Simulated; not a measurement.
# C4OSiH8, a composed functional: a self-consistent calculation at fixed positions

Program: an electronic-structure code (development build), plane waves with its own PAW datasets. The system is an isolated atom, molecule or cluster in a periodic box.

## Input

Lengths are in Å, energies in eV and positions fractional. Keys for the starting density, mixing and convergence are left out.

```yaml
crystal:
  lattice:
    - [11.865033, 0.0, 0.0]
    - [0.0, 12.307153, 0.0]
    - [0.0, 0.0, 14.667313]
  atoms:
    - { symbol: C, position: [0.518368946, 0.521109538, 0.465060689] }
    - { symbol: C, position: [0.543738962, 0.563253987, 0.3959219] }
    - { symbol: O, position: [0.577696258, 0.621983685, 0.321320698] }
    - { symbol: Si, position: [0.46438309, 0.439298461, 0.574651643] }
    - { symbol: C, position: [0.504206217, 0.514166906, 0.67463383] }
    - { symbol: C, position: [0.578469495, 0.612769029, 0.648140582] }
    - { symbol: H, position: [0.507554749, 0.617978243, 0.28081773] }
    - { symbol: H, position: [0.516236577, 0.33467053, 0.567170544] }
    - { symbol: H, position: [0.347141178, 0.425261437, 0.558830423] }
    - { symbol: H, position: [0.433371242, 0.543088375, 0.709119796] }
    - { symbol: H, position: [0.550562565, 0.46759175, 0.71918227] }
    - { symbol: H, position: [0.528435192, 0.66532947, 0.593460176] }
    - { symbol: H, position: [0.652858822, 0.587121142, 0.613177559] }
    - { symbol: H, position: [0.599285277, 0.659074148, 0.706795149] }
kpoints:
  mp_grid: { grid: [1, 1, 1], shift: [0.0, 0.0, 0.0] }
magnetization:
  spin_polarized: true
scf:
  occupations: { method: fermi_dirac }
hamiltonian:
  pseudopotentials: { kind: paw }
  xc: { exchange: r2scan, correlation: pbe }
total_charge: -1
basis:
  ecutwfc: 500
```

## Result

- Free energy: -2341.1432 eV per cell, -167.2245 eV per atom (its zero depends on the PAW datasets)
- Energy extrapolated to zero smearing: -2341.1212 eV per cell
- Valence electrons: 35
- k-points at the start of the run: 1
- Spin: collinear, with every site's spin moment under 0.01 μB

Electrons near each atom are the smooth valence density's integral over a sphere (radii in Å: C 1.06, O 0.95, Si 1.40, H 0.66). The spheres may overlap, only waves up to 11 Å⁻¹ are summed, and the values aren't ionic charges.

| Atom | Electrons |
|---|---|
| C 1 | 4.48 |
| C 2 | 4.86 |
| O 3 | 5.94 |
| Si 4 | 4.31 |
| C 5 | 4.74 |
| C 6 | 4.58 |
| H 7 | 0.91 |
| H 8 | 0.77 |
| H 9 | 0.78 |
| H 10 | 0.94 |
| H 11 | 0.96 |
| H 12 | 0.78 |
| H 13 | 0.92 |
| H 14 | 0.93 |

Long-wave Fourier components of the smooth valence density, as its integral over the cell times exp(-iG·r), in electrons:

| h k l | d, Å | Re | Im |
|---|---|---|---|
| 0 0 1 | 14.667 | -21.2 | 3.50 |
| 0 1 0 | 12.307 | -27.7 | 9.18 |
| 1 0 0 | 11.865 | -30.1 | 6.21 |
| 0 1 1 | 9.428 | 20.0 | -7.45 |
| 0 1 -1 | 9.428 | 15.2 | -0.84 |
| 1 0 1 | 9.225 | 20.2 | -6.03 |
| 1 0 -1 | 9.225 | 17.7 | -0.15 |
| 1 1 0 | 8.542 | 19.7 | -12.4 |
| 1 -1 0 | 8.542 | 29.6 | 3.50 |
| 1 1 1 | 7.381 | -16.3 | 8.95 |
| 1 1 -1 | 7.381 | -9.39 | 2.82 |
| 1 -1 1 | 7.381 | -17.4 | 1.17 |
| 1 -1 -1 | 7.381 | -19.7 | -4.00 |
| 0 0 2 | 7.334 | -1.80 | -3.48 |

This state isn't known to be the ground state.
